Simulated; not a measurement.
# Na2MgC2O6, a composed functional: a self-consistent calculation at fixed positions

Program: an electronic-structure code (development build), plane waves with its own PAW datasets. The cell is disordered. It was generated, and needn't be a real material.

## Input

Lengths are in Å, energies in eV and positions fractional. Keys for the starting density, mixing and convergence are left out.

```yaml
crystal:
  lattice:
    - [5.280292, -0.188593, -0.260025]
    - [0.799052, 5.342587, -0.595042]
    - [-0.588373, 0.684447, 4.51357]
  atoms:
    - { symbol: Na, position: [0.745764, 0.907752, 0.006964] }
    - { symbol: Na, position: [0.18501, 0.118701, 0.753933] }
    - { symbol: Mg, position: [0.469963, 0.50517, 0.558499] }
    - { symbol: C, position: [0.728143, 0.138211, 0.478705] }
    - { symbol: C, position: [0.881234, 0.474849, 0.871364] }
    - { symbol: O, position: [0.181234, 0.960378, 0.259222] }
    - { symbol: O, position: [0.679803, 0.4864, 0.163004] }
    - { symbol: O, position: [0.006818, 0.447246, 0.366268] }
    - { symbol: O, position: [0.892934, 0.802434, 0.538518] }
    - { symbol: O, position: [0.511743, 0.898191, 0.422133] }
    - { symbol: O, position: [0.156599, 0.663507, 0.815226] }
kpoints:
  mp_grid: { grid: [4, 4, 4], shift: [0.5, 0.5, 0.5] }
magnetization:
  spin_polarized: false
scf:
  occupations: { method: cold, width: 0.0458 }
  lower_state_search: "off"
hamiltonian:
  pseudopotentials: { kind: paw }
  xc:
    exchange: { pbe: { weight: 1.0, kappa: 0.874, mu: 0.162 } }
    correlation: pbe
basis:
  ecutwfc: 420
```

## Result

- Free energy: -8726.0230 eV per cell, -793.2748 eV per atom (its zero depends on the PAW datasets)
- Energy extrapolated to zero smearing: -8726.0236 eV per cell
- Valence electrons: 72
- k-points at the start of the run: 32
- Spin: not polarised

Electrons near each atom are the smooth valence density's integral over a sphere (radii in Å: Na 1.40, Mg 1.40, C 1.06, O 0.95). The spheres may overlap, only waves up to 11 Å⁻¹ are summed, and the values aren't ionic charges.

| Atom | Electrons |
|---|---|
| Na 1 | 8.39 |
| Na 2 | 8.39 |
| Mg 3 | 8.87 |
| C 4 | 3.20 |
| C 5 | 3.12 |
| O 6 | 5.35 |
| O 7 | 5.39 |
| O 8 | 5.31 |
| O 9 | 5.32 |
| O 10 | 5.42 |
| O 11 | 5.37 |

Long-wave Fourier components of the smooth valence density, as the integral over the cell of the density times exp(-iG·r), in electrons:

| h k l | d, Å | Re | Im |
|---|---|---|---|
| 0 1 0 | 5.393 | 0.84 | 8.41 |
| 1 0 0 | 5.163 | 3.88 | 3.35 |
| 0 0 1 | 4.523 | -9.45 | 1.85 |
| 1 1 0 | 3.982 | -1.38 | -3.12 |
| 1 0 -1 | 3.764 | -2.86 | 1.34 |
| 0 1 1 | 3.540 | 5.31 | -0.01 |
| 1 -1 0 | 3.520 | 7.02 | -2.26 |
| 0 1 -1 | 3.396 | 3.04 | 1.50 |
| 1 1 -1 | 3.168 | 2.13 | -0.69 |
| 1 0 1 | 3.128 | 13.5 | 7.54 |
| 1 -1 -1 | 3.011 | 0.09 | -7.57 |
| 1 1 1 | 2.836 | -8.67 | 1.45 |
| 0 2 0 | 2.696 | 17.6 | 5.56 |
| 1 -1 1 | 2.592 | -2.12 | 5.73 |

This state isn't known to be the ground state.
